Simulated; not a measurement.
# KCsI2Ag2Cl2, a composed functional: a self-consistent calculation at fixed positions

Program: an electronic-structure code (development build), plane waves with its own PAW datasets. The cell is a crystal's, with a point defect. It was generated, and needn't be a real material.

## Input

Lengths are in Å, energies in eV and positions fractional. Keys for the starting density, mixing and convergence are left out.

```yaml
crystal:
  lattice:
    - [4.543892, -0.049645, -0.014247]
    - [2.352414, -7.899965, 0.146577]
    - [0.022526, 0.149926, -7.301209]
  atoms:
    - { symbol: K, position: [0.543491, 0.184113, 0.252512] }
    - { symbol: Cs, position: [0.646079, 0.782571, 0.753387] }
    - { symbol: I, position: [0.25057, 0.421324, 0.776514] }
    - { symbol: I, position: [0.672696, 0.598965, 0.214394] }
    - { symbol: Ag, position: [0.811389, 0.228548, 0.707449] }
    - { symbol: Ag, position: [0.094102, 0.74306, 0.262269] }
    - { symbol: Cl, position: [0.943493, 0.013824, 0.486925] }
    - { symbol: Cl, position: [0.051354, 0.022415, 0.993729] }
kpoints:
  mp_grid: { grid: [4, 3, 3], shift: [0.0, 0.0, 0.0] }
magnetization:
  spin_polarized: false
scf:
  occupations: { method: gaussian, width: 0.0786 }
  lower_state_search: "off"
hamiltonian:
  pseudopotentials: { kind: paw }
  xc: { exchange: rpbe, correlation: lyp }
total_charge: 2
basis:
  ecutwfc: 420
```

## Result

- Free energy: -39632.9783 eV per cell, -4954.1223 eV per atom (its zero depends on the PAW datasets)
- Energy extrapolated to zero smearing: -39632.9643 eV per cell
- Valence electrons: 102
- k-points at the start of the run: 19
- Spin: not polarised

Electrons near each atom are the smooth valence density's integral over a sphere (radii in Å: K 1.40, Cs 1.40, I 1.40, Ag 1.40, Cl 1.28). The spheres may overlap, only waves up to 11 Å⁻¹ are summed, and the values aren't ionic charges.

| Atom | Electrons |
|---|---|
| K 1 | 7.84 |
| Cs 2 | 6.67 |
| I 3 | 14.97 |
| I 4 | 15.06 |
| Ag 5 | 17.95 |
| Ag 6 | 17.95 |
| Cl 7 | 6.25 |
| Cl 8 | 6.10 |

Long-wave Fourier components of the smooth valence density, as its integral over the cell times exp(-iG·r), in electrons:

| h k l | d, Å | Re | Im |
|---|---|---|---|
| 0 1 0 | 7.869 | -7.21 | 0.33 |
| 0 0 1 | 7.297 | 0.08 | -1.29 |
| 0 1 -1 | 5.461 | -39.2 | 3.76 |
| 0 1 1 | 5.247 | 28.8 | 3.52 |
| 1 1 0 | 4.390 | 18.9 | 11.2 |
| 1 0 0 | 4.340 | 12.5 | 10.1 |
| 0 2 0 | 3.934 | -17.3 | -11.5 |
| 1 1 -1 | 3.769 | -7.70 | -2.97 |
| 1 0 1 | 3.759 | -3.92 | -3.89 |
| 1 1 1 | 3.754 | -4.10 | -5.52 |
| 1 0 -1 | 3.702 | -2.98 | -7.08 |
| 0 0 2 | 3.648 | -48.9 | -4.86 |
| 0 2 -1 | 3.523 | 29.8 | -3.67 |
| 1 2 0 | 3.471 | 16.9 | -7.50 |

This state isn't known to be the ground state.
